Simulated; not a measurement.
# CdCo3B2, PBEsol: a self-consistent calculation at fixed positions

Program: an electronic-structure code (development build), plane waves with its own PAW datasets. The cell is a known structure type with other elements put in, then strained and with its atoms displaced. It was generated, and needn't be a real material.

## Input

Lengths are in Å, energies in eV and positions fractional. Keys for the starting density, mixing and convergence are left out.

```yaml
crystal:
  lattice:
    - [5.173902, 0.02591, 0.004018]
    - [-2.564513, 4.453881, -0.142771]
    - [0.002446, -0.098973, 3.078709]
  atoms:
    - { symbol: Cd, position: [0.012685, 0.035382, 0.02909] }
    - { symbol: Co, position: [0.50456, 0.041435, 0.468024] }
    - { symbol: Co, position: [0.460606, 0.496028, 0.463513] }
    - { symbol: Co, position: [0.990532, 0.461189, 0.44638] }
    - { symbol: B, position: [0.330728, 0.707516, 0.061957] }
    - { symbol: B, position: [0.650608, 0.348579, 0.026638] }
kpoints:
  mp_grid: { grid: [4, 4, 6], shift: [0.0, 0.0, 0.0] }
magnetization:
  spin_polarized: false
scf:
  occupations: { method: methfessel_paxton, width: 0.0327 }
  lower_state_search: "off"
hamiltonian:
  pseudopotentials: { kind: paw }
  xc: pbesol
basis:
  ecutwfc: 420
```

## Result

- Free energy: -23767.0244 eV per cell, -3961.1707 eV per atom (its zero depends on the PAW datasets)
- Energy extrapolated to zero smearing: -23767.0245 eV per cell
- Valence electrons: 77
- k-points at the start of the run: 52
- Spin: not polarised

Electrons near each atom are the smooth valence density's integral over a sphere (radii in Å: Cd 1.40, Co 1.39, B 1.15). The spheres may overlap, only waves up to 11 Å⁻¹ are summed, and the values aren't ionic charges.

| Atom | Electrons |
|---|---|
| Cd 1 | 18.78 |
| Co 2 | 17.21 |
| Co 3 | 17.07 |
| Co 4 | 17.06 |
| B 5 | 2.91 |
| B 6 | 2.90 |

Long-wave Fourier components of the smooth valence density, as its integral over the cell times exp(-iG·r), in electrons:

| h k l | d, Å | Re | Im |
|---|---|---|---|
| 1 0 0 | 4.495 | -0.13 | -3.75 |
| 0 1 0 | 4.460 | -0.49 | -11.0 |
| 1 -1 0 | 4.456 | -0.31 | 4.38 |
| 0 0 1 | 3.074 | -20.9 | -13.1 |
| 0 1 -1 | 2.610 | 23.6 | 1.08 |
| 1 1 0 | 2.589 | 2.42 | -0.85 |
| 2 -1 0 | 2.587 | 3.43 | -0.14 |
| 1 0 -1 | 2.574 | 22.7 | 1.65 |
| 1 -1 1 | 2.571 | 22.6 | 1.17 |
| 1 -2 0 | 2.567 | 1.94 | -7.44 |
| 1 0 1 | 2.502 | 20.9 | 0.07 |
| 1 -1 -1 | 2.492 | 19.8 | -2.12 |
| 0 1 1 | 2.459 | 19.0 | 5.39 |
| 2 0 0 | 2.248 | 39.9 | 3.86 |

This state isn't known to be the ground state.
